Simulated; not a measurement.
# Mg4Bi4Ca2, PBEsol: a self-consistent calculation at fixed positions

Program: an electronic-structure code (development build), plane waves with its own PAW datasets. The cell is a known structure type with other elements put in, at an estimated volume, with no exact symmetry. It was generated, and needn't be a real material.

## Input

Lengths are in Å, energies in eV and positions fractional. Keys for the starting density, mixing and convergence are left out.

```yaml
crystal:
  lattice:
    - [7.34435305, 4.28374276, 0.08584822]
    - [-2.44881323, 4.28494837, -0.03812687]
    - [0.10064817, -0.01337258, 8.06850258]
  atoms:
    - { symbol: Mg, position: [0.150435, 0.501641, 0.615755] }
    - { symbol: Mg, position: [0.684993, 0.991755, 0.624866] }
    - { symbol: Mg, position: [0.319778, 0.016592, 0.380823] }
    - { symbol: Mg, position: [0.85163, 0.510126, 0.355855] }
    - { symbol: Bi, position: [0.174776, 0.541166, 0.253605] }
    - { symbol: Bi, position: [0.667775, 0.9817, 0.236678] }
    - { symbol: Bi, position: [0.3139, 0.00896, 0.725868] }
    - { symbol: Bi, position: [0.824391, 0.517387, 0.76136] }
    - { symbol: Ca, position: [0.99533, 0.012042, 0.99261] }
    - { symbol: Ca, position: [0.498098, 0.483772, 0.006491] }
kpoints:
  mp_grid: { grid: [2, 4, 3], shift: [0.5, 0.0, 0.5] }
magnetization:
  spin_polarized: false
scf:
  occupations: { method: fermi_dirac, width: 0.0704 }
  lower_state_search: "off"
hamiltonian:
  pseudopotentials: { kind: paw }
  xc: pbesol
basis:
  ecutwfc: 420
```

## Result

- Free energy: -60208.4082 eV per cell, -6020.8408 eV per atom (its zero depends on the PAW datasets)
- Energy extrapolated to zero smearing: -60208.4081 eV per cell
- Valence electrons: 120
- k-points at the start of the run: 12
- Spin: not polarised

Electrons near each atom are the smooth valence density's integral over a sphere (radii in Å: Mg 1.40, Bi 1.40, Ca 1.40). The spheres may overlap, only waves up to 11 Å⁻¹ are summed, and the values aren't ionic charges.

| Atom | Electrons |
|---|---|
| Mg 1 | 8.83 |
| Mg 2 | 8.75 |
| Mg 3 | 8.84 |
| Mg 4 | 8.77 |
| Bi 5 | 13.02 |
| Bi 6 | 12.96 |
| Bi 7 | 12.99 |
| Bi 8 | 12.98 |
| Ca 9 | 8.29 |
| Ca 10 | 8.28 |

Long-wave Fourier components of the smooth valence density, as its integral over the cell times exp(-iG·r), in electrons:

| h k l | d, Å | Re | Im |
|---|---|---|---|
| 1 0 0 | 8.501 | 3.65 | -0.49 |
| 0 0 1 | 8.066 | -8.59 | -0.96 |
| 1 0 1 | 5.911 | -2.20 | 6.32 |
| 1 0 -1 | 5.793 | -0.50 | 3.62 |
| 0 1 0 | 4.935 | 0.33 | 3.79 |
| 1 1 0 | 4.285 | -22.9 | 1.76 |
| 1 -1 0 | 4.251 | -19.4 | -2.55 |
| 2 0 0 | 4.250 | -27.1 | -0.63 |
| 0 1 -1 | 4.239 | -4.67 | -2.61 |
| 0 1 1 | 4.181 | 1.08 | 0.41 |
| 0 0 2 | 4.033 | -27.5 | -3.01 |
| 1 -1 1 | 3.798 | 38.4 | 4.83 |
| 2 0 1 | 3.792 | 11.2 | -1.95 |
| 1 1 -1 | 3.789 | 8.16 | 1.03 |

This state isn't known to be the ground state.
